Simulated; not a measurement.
# Ti16Ni16, PBE: a self-consistent calculation at fixed positions

Program: an electronic-structure code (development build), plane waves with its own PAW datasets. The cell is disordered. It was generated, and needn't be a real material.

## Input

Lengths are in Å, energies in eV and positions fractional. Keys for the starting density, mixing and convergence are left out.

```yaml
crystal:
  lattice:
    - [7.954836, 0.129201, -1.915632]
    - [-0.166437, 7.100415, -0.578009]
    - [-1.202853, 0.445662, 8.130042]
  atoms:
    - { symbol: Ti, position: [0.983765, 0.677302, 0.046956] }
    - { symbol: Ti, position: [0.894557, 0.268983, 0.968899] }
    - { symbol: Ti, position: [0.5672, 0.467837, 0.125446] }
    - { symbol: Ti, position: [0.292492, 0.741441, 0.649951] }
    - { symbol: Ti, position: [0.263923, 0.2195, 0.089082] }
    - { symbol: Ti, position: [0.19142, 0.086169, 0.677449] }
    - { symbol: Ti, position: [0.05038, 0.833925, 0.352161] }
    - { symbol: Ti, position: [0.861933, 0.128191, 0.643961] }
    - { symbol: Ti, position: [0.628555, 0.213051, 0.364731] }
    - { symbol: Ti, position: [0.878441, 0.769358, 0.551204] }
    - { symbol: Ti, position: [0.285062, 0.660609, 0.011149] }
    - { symbol: Ti, position: [0.570943, 0.150855, 0.991826] }
    - { symbol: Ti, position: [0.598257, 0.434714, 0.79159] }
    - { symbol: Ti, position: [0.572294, 0.789321, 0.576383] }
    - { symbol: Ti, position: [0.011184, 0.349508, 0.48435] }
    - { symbol: Ti, position: [0.045345, 0.965565, 0.911816] }
    - { symbol: Ni, position: [0.774461, 0.982506, 0.263761] }
    - { symbol: Ni, position: [0.416999, 0.429917, 0.320585] }
    - { symbol: Ni, position: [0.748219, 0.888814, 0.99249] }
    - { symbol: Ni, position: [0.132368, 0.439798, 0.231956] }
    - { symbol: Ni, position: [0.431255, 0.958034, 0.242995] }
    - { symbol: Ni, position: [0.089076, 0.1451, 0.26274] }
    - { symbol: Ni, position: [0.344768, 0.954137, 0.952341] }
    - { symbol: Ni, position: [0.319157, 0.706044, 0.317962] }
    - { symbol: Ni, position: [0.498433, 0.076474, 0.696639] }
    - { symbol: Ni, position: [0.306026, 0.347072, 0.506788] }
    - { symbol: Ni, position: [0.818377, 0.273203, 0.211724] }
    - { symbol: Ni, position: [0.850703, 0.464906, 0.652683] }
    - { symbol: Ni, position: [0.573388, 0.790799, 0.117655] }
    - { symbol: Ni, position: [0.087425, 0.431966, 0.876872] }
    - { symbol: Ni, position: [0.334038, 0.365333, 0.841611] }
    - { symbol: Ni, position: [0.320356, 0.994202, 0.442127] }
kpoints:
  mp_grid: { grid: [3, 3, 3], shift: [0.0, 0.5, 0.0] }
magnetization:
  spin_polarized: false
scf:
  occupations: { method: fermi_dirac, width: 0.0164 }
  lower_state_search: "off"
hamiltonian:
  pseudopotentials: { kind: paw }
  xc: pbe
basis:
  ecutwfc: 420
```

## Result

- Free energy: -133419.2143 eV per cell, -4169.3504 eV per atom (its zero depends on the PAW datasets)
- Energy extrapolated to zero smearing: -133419.1965 eV per cell
- Valence electrons: 480
- k-points at the start of the run: 14
- Spin: not polarised

Electrons near each atom are the smooth valence density's integral over a sphere (radii in Å: Ti 1.40, Ni 1.38). The spheres may overlap, only waves up to 11 Å⁻¹ are summed, and the values aren't ionic charges.

| Atom | Electrons |
|---|---|
| Ti 1 | 11.20 |
| Ti 2 | 11.35 |
| Ti 3 | 11.37 |
| Ti 4 | 10.90 |
| Ti 5 | 11.51 |
| Ti 6 | 11.34 |
| Ti 7 | 11.29 |
| Ti 8 | 11.28 |
| Ti 9 | 11.38 |
| Ti 10 | 10.96 |
| Ti 11 | 11.49 |
| Ti 12 | 11.63 |
| Ti 13 | 10.91 |
| Ti 14 | 11.03 |
| Ti 15 | 11.25 |
| Ti 16 | 11.29 |
| Ni 17 | 18.35 |
| Ni 18 | 18.52 |
| Ni 19 | 17.91 |
| Ni 20 | 18.41 |
| Ni 21 | 18.42 |
| Ni 22 | 18.29 |
| Ni 23 | 18.57 |
| Ni 24 | 18.36 |
| Ni 25 | 18.01 |
| Ni 26 | 18.03 |
| Ni 27 | 18.48 |
| Ni 28 | 18.00 |
| Ni 29 | 18.46 |
| Ni 30 | 18.34 |
| Ni 31 | 18.17 |
| Ni 32 | 18.56 |

Long-wave Fourier components of the smooth valence density, as its integral over the cell times exp(-iG·r), in electrons:

| h k l | d, Å | Re | Im |
|---|---|---|---|
| 0 0 1 | 7.637 | 18.1 | -51.3 |
| 1 0 0 | 7.595 | -23.3 | -49.2 |
| 0 1 0 | 7.124 | 26.5 | -40.5 |
| 1 0 -1 | 6.797 | 4.93 | 6.46 |
| 0 1 -1 | 5.261 | -6.34 | 24.4 |
| 1 1 0 | 5.206 | -30.8 | -4.93 |
| 1 -1 0 | 5.186 | -23.8 | 38.6 |
| 0 1 1 | 5.159 | 11.9 | -8.71 |
| 1 1 -1 | 4.970 | -12.2 | 34.4 |
| 1 -1 -1 | 4.867 | -46.6 | 19.0 |
| 1 0 1 | 4.597 | -7.69 | 22.6 |
| 1 0 -2 | 4.074 | -49.5 | -7.68 |
| 2 0 -1 | 4.055 | 17.9 | -39.8 |
| 1 -1 1 | 3.880 | 39.6 | 20.5 |

This state isn't known to be the ground state.
